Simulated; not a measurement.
# SnSi2, PBE: a self-consistent calculation at fixed positions

Program: an electronic-structure code (development build), plane waves with its own PAW datasets. The cell is a known structure type with other elements put in, then strained and with its atoms displaced. It was generated, and needn't be a real material.

## Input

Lengths are in Å, energies in eV and positions fractional. Keys for the starting density, mixing and convergence are left out.

```yaml
crystal:
  lattice:
    - [4.234428, -0.028968, 0.044807]
    - [-2.142301, 3.640857, 0.036832]
    - [0.043895, 0.067006, 3.839145]
  atoms:
    - { symbol: Sn, position: [0.006939, 0.99616, 0.012778] }
    - { symbol: Si, position: [0.33053, 0.64995, 0.507837] }
    - { symbol: Si, position: [0.662653, 0.327888, 0.495198] }
kpoints:
  mp_grid: { grid: [5, 5, 5], shift: [0.0, 0.0, 0.0] }
magnetization:
  spin_polarized: false
scf:
  occupations: { method: fermi_dirac }
  lower_state_search: "off"
hamiltonian:
  pseudopotentials: { kind: paw }
  xc: pbe
basis:
  ecutwfc: 420
```

## Result

- Free energy: -7294.4465 eV per cell, -2431.4822 eV per atom (its zero depends on the PAW datasets)
- Energy extrapolated to zero smearing: -7294.4149 eV per cell
- Valence electrons: 22
- k-points at the start of the run: 63
- Spin: not polarised

Electrons near each atom are the smooth valence density's integral over a sphere (radii in Å: Sn 1.40, Si 1.40). The spheres may overlap, only waves up to 11 Å⁻¹ are summed, and the values aren't ionic charges.

| Atom | Electrons |
|---|---|
| Sn 1 | 12.16 |
| Si 2 | 3.35 |
| Si 3 | 3.35 |

Long-wave Fourier components of the smooth valence density, as its integral over the cell times exp(-iG·r), in electrons:

| h k l | d, Å | Re | Im |
|---|---|---|---|
| 0 0 1 | 3.837 | 6.08 | -0.74 |
| 1 -1 0 | 3.679 | 7.89 | -0.57 |
| 1 0 0 | 3.633 | 7.72 | -0.45 |
| 0 1 0 | 3.624 | 7.63 | 0.10 |
| 1 0 1 | 2.687 | 8.05 | -0.90 |
| 0 1 1 | 2.681 | 8.01 | -0.37 |
| 1 -1 1 | 2.658 | 7.76 | -1.10 |
| 1 -1 -1 | 2.652 | 7.91 | 0.07 |
| 1 0 -1 | 2.592 | 7.64 | 0.28 |
| 0 1 -1 | 2.591 | 7.72 | 0.79 |
| 2 -1 0 | 2.117 | 5.73 | -0.62 |
| 1 -2 0 | 2.112 | 5.71 | -0.53 |
| 1 1 0 | 2.086 | 5.60 | -0.09 |
| 0 0 2 | 1.918 | 4.86 | -0.79 |

This state isn't known to be the ground state.
